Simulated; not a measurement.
# IrF6Ba, a composed functional: a self-consistent calculation at fixed positions

Program: an electronic-structure code (development build), plane waves with its own PAW datasets. The cell is strained, with displaced atoms. It was generated, and needn't be a real material.

## Input

Lengths are in Å, energies in eV and positions fractional. Keys for the starting density, mixing and convergence are left out.

```yaml
crystal:
  lattice:
    - [3.721427, 2.225369, 2.519847]
    - [-3.654129, 2.17791, 2.459064]
    - [-0.007452, -4.295879, 2.394998]
  atoms:
    - { symbol: Ir, position: [0.995746, 0.01933, 0.006361] }
    - { symbol: F, position: [0.227224, 0.310973, 0.927806] }
    - { symbol: F, position: [0.922049, 0.23131, 0.33656] }
    - { symbol: F, position: [0.307279, 0.93723, 0.230991] }
    - { symbol: F, position: [0.761442, 0.702564, 0.065126] }
    - { symbol: F, position: [0.058579, 0.748926, 0.665303] }
    - { symbol: F, position: [0.662312, 0.078418, 0.749989] }
    - { symbol: Ba, position: [0.499681, 0.493982, 0.504794] }
kpoints:
  mp_grid: { grid: [4, 4, 4], shift: [0.0, 0.5, 0.5] }
magnetization:
  spin_polarized: false
scf:
  occupations: { method: fermi_dirac }
  lower_state_search: "off"
hamiltonian:
  pseudopotentials: { kind: paw }
  xc: { exchange: { pbe: 0.15, rpw86: 0.85 }, correlation: lda }
basis:
  ecutwfc: 420
```

## Result

- Free energy: -23096.6489 eV per cell, -2887.0811 eV per atom (its zero depends on the PAW datasets)
- Energy extrapolated to zero smearing: -23096.5222 eV per cell
- Valence electrons: 69
- k-points at the start of the run: 32
- Spin: not polarised

Electrons near each atom are the smooth valence density's integral over a sphere (radii in Å: Ir 1.40, F 0.96, Ba 1.40). The spheres may overlap, only waves up to 11 Å⁻¹ are summed, and the values aren't ionic charges.

| Atom | Electrons |
|---|---|
| Ir 1 | 16.50 |
| F 2 | 6.77 |
| F 3 | 6.75 |
| F 4 | 6.76 |
| F 5 | 6.74 |
| F 6 | 6.70 |
| F 7 | 6.72 |
| Ba 8 | 7.29 |

Long-wave Fourier components of the smooth valence density, as its integral over the cell times exp(-iG·r), in electrons:

| h k l | d, Å | Re | Im |
|---|---|---|---|
| 1 0 0 | 4.923 | 14.5 | 0.59 |
| 0 1 0 | 4.824 | 15.0 | -2.12 |
| 0 0 1 | 4.805 | 12.8 | 0.05 |
| 1 0 -1 | 3.754 | 13.0 | 0.59 |
| 0 1 -1 | 3.714 | 13.2 | 1.07 |
| 1 -1 0 | 3.687 | 13.0 | 0.98 |
| 1 1 0 | 3.246 | 8.29 | -0.07 |
| 1 0 1 | 3.191 | 8.28 | -1.57 |
| 0 1 1 | 3.161 | 10.3 | -2.12 |
| 1 1 -1 | 3.004 | 14.2 | 0.04 |
| 1 -1 1 | 2.927 | 16.5 | 0.37 |
| 1 -1 -1 | 2.923 | 16.3 | 2.94 |
| 2 0 0 | 2.461 | 1.12 | -0.60 |
| 1 1 1 | 2.457 | -23.1 | -3.40 |

This state isn't known to be the ground state.
